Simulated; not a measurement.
# CrF3, PBE: a self-consistent calculation at fixed positions

Program: an electronic-structure code (development build), plane waves with its own PAW datasets. The cell is a known structure type with other elements put in, at an estimated volume. It was generated, and needn't be a real material.

## Input

Lengths are in Å, energies in eV and positions fractional. Keys for the starting density, mixing and convergence are left out.

```yaml
crystal:
  lattice:
    - [3.92267502, 0.0, 0.0]
    - [0.0, 3.92267502, 0.0]
    - [0.0, 0.0, 3.92267502]
  atoms:
    - { symbol: Cr, position: [0.0, 0.0, 0.0], spin: 3.0 }
    - { symbol: F, position: [0.5, 0.0, 0.0] }
    - { symbol: F, position: [0.0, 0.5, 0.0] }
    - { symbol: F, position: [0.0, 0.0, 0.5] }
kpoints:
  mp_grid: { grid: [5, 5, 5], shift: [0.0, 0.0, 0.0] }
magnetization:
  spin_polarized: true
scf:
  occupations: { method: fermi_dirac, width: 0.0194 }
hamiltonian:
  pseudopotentials: { kind: paw }
  xc: pbe
basis:
  ecutwfc: 420
```

## Result

- Free energy: -5804.8624 eV per cell, -1451.2156 eV per atom (its zero depends on the PAW datasets)
- Energy extrapolated to zero smearing: -5804.8624 eV per cell
- Valence electrons: 35
- k-points at the start of the run: 10
- Spin: collinear
- Total spin moment of the cell: about 3.0 μB

Electrons near each atom are the smooth valence density's integral over a sphere (radii in Å: Cr 1.40, F 0.96). The spheres may overlap, only waves up to 11 Å⁻¹ are summed, and the values aren't ionic charges. The spin moments are the program's own, from other spheres that don't overlap.

| Atom | Electrons | Spin moment, μB |
|---|---|---|
| Cr 1 | 13.69 | 2.41 |
| F 2 | 6.72 | 0.04 |
| F 3 | 6.72 | 0.04 |
| F 4 | 6.72 | 0.04 |

Long-wave Fourier components of the smooth valence density, as the integral over the cell of the density times exp(-iG·r), in electrons:

| h k l | d, Å | Re | Im |
|---|---|---|---|
| 0 0 1 | 3.923 | 16.6 | 0.00 |
| 0 1 0 | 3.923 | 16.6 | 0.00 |
| 1 0 0 | 3.923 | 16.6 | 0.00 |
| 0 1 1 | 2.774 | 3.46 | 0.00 |
| 0 1 -1 | 2.774 | 3.46 | 0.00 |
| 1 0 1 | 2.774 | 3.46 | 0.00 |
| 1 0 -1 | 2.774 | 3.46 | 0.00 |
| 1 1 0 | 2.774 | 3.46 | 0.00 |
| 1 -1 0 | 2.774 | 3.46 | 0.00 |
| 1 1 1 | 2.265 | -5.99 | 0.00 |
| 1 1 -1 | 2.265 | -5.99 | 0.00 |
| 1 -1 1 | 2.265 | -5.99 | 0.00 |
| 1 -1 -1 | 2.265 | -5.99 | 0.00 |
| 0 0 2 | 1.961 | 18.2 | 0.00 |

This state isn't known to be the ground state.
